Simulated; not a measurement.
# Sn3PdSr, r2SCANh: a self-consistent calculation at fixed positions

Program: an electronic-structure code (development build), plane waves with its own PAW datasets. The cell is a known structure type with other elements put in, then strained and with its atoms displaced. It was generated, and needn't be a real material.

## Input

Lengths are in Å, energies in eV and positions fractional. Keys for the starting density, mixing and convergence are left out.

```yaml
crystal:
  lattice:
    - [-0.018396, 4.599528, -0.13731]
    - [4.634339, -0.018396, 0.05019]
    - [2.250369, 2.448153, -5.331499]
  atoms:
    - { symbol: Sn, position: [0.743268, 0.261927, 0.501427], spin: 0.0 }
    - { symbol: Sn, position: [0.267984, 0.772414, 0.48027], spin: 0.0 }
    - { symbol: Sn, position: [0.451835, 0.446471, 0.118268], spin: 0.0 }
    - { symbol: Pd, position: [0.648908, 0.651182, 0.68231], spin: 1.0 }
    - { symbol: Sr, position: [0.001247, 0.95553, 0.006696], spin: 0.0 }
kpoints:
  mp_grid: { grid: [3, 3, 2], shift: [0, 0, 0] }
magnetization:
  spin_polarized: true
scf:
  occupations: { method: fermi_dirac }
hamiltonian:
  pseudopotentials: { kind: paw }
  xc: r2scanh
basis:
  ecutwfc: 500
```

## Result

The hybrid ran on the mesh above. Its free energy and density were then corrected to a 5×4×4 mesh, by adding the change that an r2SCAN run showed between the two meshes.

- Free energy: -28657.8067 eV per cell, -5731.5613 eV per atom (its zero depends on the PAW datasets)
- Valence electrons: 70
- k-points at the start of the run: 10
- Spin: collinear, with every site's spin moment under 0.01 μB

Electrons near each atom are the smooth valence density's integral over a sphere (radii in Å: Sn 1.40, Pd 1.40, Sr 1.40). The spheres may overlap, only waves up to 11 Å⁻¹ are summed, and the values aren't ionic charges.

| Atom | Electrons |
|---|---|
| Sn 1 | 12.47 |
| Sn 2 | 12.45 |
| Sn 3 | 12.55 |
| Pd 4 | 17.92 |
| Sr 5 | 8.10 |

Long-wave Fourier components of the smooth valence density, as its integral over the cell times exp(-iG·r), in electrons:

| h k l | d, Å | Re | Im |
|---|---|---|---|
| 0 0 1 | 5.280 | -13.4 | 4.75 |
| 1 0 1 | 4.307 | -9.85 | -8.51 |
| 0 1 0 | 4.277 | -11.4 | 10.1 |
| 0 1 1 | 4.210 | -9.84 | -6.87 |
| 1 0 0 | 4.123 | -13.5 | 8.41 |
| 1 -1 0 | 3.273 | 8.55 | -2.83 |
| 1 1 1 | 3.251 | 8.46 | 3.12 |
| 1 0 2 | 2.878 | 13.5 | 5.99 |
| 1 -1 1 | 2.857 | 20.4 | 5.34 |
| 0 1 -1 | 2.832 | 9.80 | -3.05 |
| 1 1 2 | 2.802 | 18.9 | 4.09 |
| 0 1 2 | 2.775 | 10.4 | 6.65 |
| 1 1 0 | 2.735 | 21.3 | -6.84 |
| 1 0 -1 | 2.717 | 12.9 | -4.28 |

This state isn't known to be the ground state.
